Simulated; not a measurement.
# CoGa2Se4, PBE: a self-consistent calculation at fixed positions

Program: an electronic-structure code (development build), plane waves with its own PAW datasets. The cell is a known structure type with other elements put in, at an estimated volume. It was generated, and needn't be a real material.

## Input

Lengths are in Å, energies in eV and positions fractional. Keys for the starting density, mixing and convergence are left out.

```yaml
crystal:
  lattice:
    - [3.797691, 0.0, 0.0]
    - [-1.898846, 3.288901, 0.0]
    - [0.0, 0.0, 12.530095]
  atoms:
    - { symbol: Co, position: [0.0, 0.0, 0.5] }
    - { symbol: Ga, position: [0.3333, 0.6667, 0.2092] }
    - { symbol: Ga, position: [0.6667, 0.3333, 0.7908] }
    - { symbol: Se, position: [0.3333, 0.6667, 0.8694] }
    - { symbol: Se, position: [0.6667, 0.3333, 0.1306] }
    - { symbol: Se, position: [0.3333, 0.6667, 0.3927] }
    - { symbol: Se, position: [0.6667, 0.3333, 0.6073] }
kpoints:
  mp_grid: { grid: [6, 6, 2], shift: [0.0, 0.0, 0.5] }
magnetization:
  spin_polarized: false
scf:
  occupations: { method: fermi_dirac }
  lower_state_search: "off"
hamiltonian:
  pseudopotentials: { kind: paw }
  xc: pbe
basis:
  ecutwfc: 420
```

## Result

- Free energy: -34570.8875 eV per cell, -4938.6982 eV per atom (its zero depends on the PAW datasets)
- Energy extrapolated to zero smearing: -34570.8139 eV per cell
- Valence electrons: 107
- k-points at the start of the run: 21
- Spin: not polarised

Electrons near each atom are the smooth valence density's integral over a sphere (radii in Å: Co 1.39, Ga 1.40, Se 1.40). The spheres may overlap, only waves up to 11 Å⁻¹ are summed, and the values aren't ionic charges.

| Atom | Electrons |
|---|---|
| Co 1 | 16.42 |
| Ga 2 | 12.29 |
| Ga 3 | 12.29 |
| Se 4 | 15.14 |
| Se 5 | 15.14 |
| Se 6 | 15.08 |
| Se 7 | 15.08 |

Long-wave Fourier components of the smooth valence density, as its integral over the cell times exp(-iG·r), in electrons:

| h k l | d, Å | Re | Im |
|---|---|---|---|
| 0 0 1 | 12.530 | -13.4 | 0.00 |
| 0 0 2 | 6.265 | -0.22 | 0.00 |
| 0 0 3 | 4.177 | -37.5 | 0.00 |
| 0 1 0 | 3.289 | -19.4 | 0.00 |
| 1 0 0 | 3.289 | -19.4 | 0.00 |
| 1 -1 0 | 3.289 | -19.4 | 0.00 |
| 0 1 1 | 3.181 | -0.81 | 0.00 |
| 0 1 -1 | 3.181 | -27.7 | 0.00 |
| 1 0 1 | 3.181 | -27.7 | 0.00 |
| 1 0 -1 | 3.181 | -0.81 | 0.00 |
| 1 -1 1 | 3.181 | -0.81 | 0.00 |
| 1 -1 -1 | 3.181 | -27.7 | 0.00 |
| 0 0 4 | 3.132 | -19.9 | 0.00 |
| 0 1 2 | 2.912 | -10.3 | 0.00 |

This state isn't known to be the ground state.
